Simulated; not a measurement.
# CrSnAg2S4, PBE: a self-consistent calculation at fixed positions

Program: an electronic-structure code (development build), plane waves with its own PAW datasets. The cell is a known structure type with other elements put in, at an estimated volume. It was generated, and needn't be a real material.

## Input

Lengths are in Å, energies in eV and positions fractional. Keys for the starting density, mixing and convergence are left out.

```yaml
crystal:
  lattice:
    - [0.0, 5.792373, 0.0]
    - [5.792373, 0.0, 0.0]
    - [2.896187, 2.896187, -5.530001]
  atoms:
    - { symbol: Cr, position: [0.0, 0.0, 0.0] }
    - { symbol: Sn, position: [0.5, 0.5, 0.0] }
    - { symbol: Ag, position: [0.25, 0.75, 0.5] }
    - { symbol: Ag, position: [0.75, 0.25, 0.5] }
    - { symbol: S, position: [0.377, 0.377, 0.736] }
    - { symbol: S, position: [0.623, 0.113, 0.264] }
    - { symbol: S, position: [0.887, 0.887, 0.736] }
    - { symbol: S, position: [0.113, 0.623, 0.264] }
kpoints:
  mp_grid: { grid: [4, 4, 3], shift: [0.5, 0.5, 0.0] }
magnetization:
  spin_polarized: false
scf:
  occupations: { method: gaussian, width: 0.0202 }
  lower_state_search: "off"
hamiltonian:
  pseudopotentials: { kind: paw }
  xc: pbe
basis:
  ecutwfc: 420
```

## Result

- Free energy: -28191.3197 eV per cell, -3523.9150 eV per atom (its zero depends on the PAW datasets)
- Energy extrapolated to zero smearing: -28191.3184 eV per cell
- Valence electrons: 90
- k-points at the start of the run: 16
- Spin: not polarised

Electrons near each atom are the smooth valence density's integral over a sphere (radii in Å: Cr 1.40, Sn 1.40, Ag 1.40, S 1.32). The spheres may overlap, only waves up to 11 Å⁻¹ are summed, and the values aren't ionic charges.

| Atom | Electrons |
|---|---|
| Cr 1 | 12.98 |
| Sn 2 | 12.21 |
| Ag 3 | 18.23 |
| Ag 4 | 18.23 |
| S 5 | 5.38 |
| S 6 | 5.39 |
| S 7 | 5.39 |
| S 8 | 5.39 |

Long-wave Fourier components of the smooth valence density, as its integral over the cell times exp(-iG·r), in electrons:

| h k l | d, Å | Re | Im |
|---|---|---|---|
| 0 0 1 | 5.530 | -11.3 | 0.00 |
| 0 1 0 | 5.131 | 1.14 | 0.00 |
| 0 1 1 | 5.131 | 1.14 | 0.00 |
| 1 0 0 | 5.131 | 1.14 | 0.00 |
| 1 0 1 | 5.131 | 1.14 | 0.00 |
| 1 -1 0 | 4.096 | -9.12 | 0.00 |
| 1 1 1 | 4.096 | -9.12 | 0.00 |
| 1 1 2 | 3.291 | 45.4 | -12.1 |
| 1 -1 1 | 3.291 | 45.4 | 12.1 |
| 1 -1 -1 | 3.291 | 45.4 | -12.1 |
| 1 1 0 | 3.291 | 45.4 | 12.1 |
| 0 1 2 | 3.110 | 0.89 | 0.00 |
| 0 1 -1 | 3.110 | 0.89 | 0.00 |
| 1 0 2 | 3.110 | 0.89 | 0.00 |

This state isn't known to be the ground state.
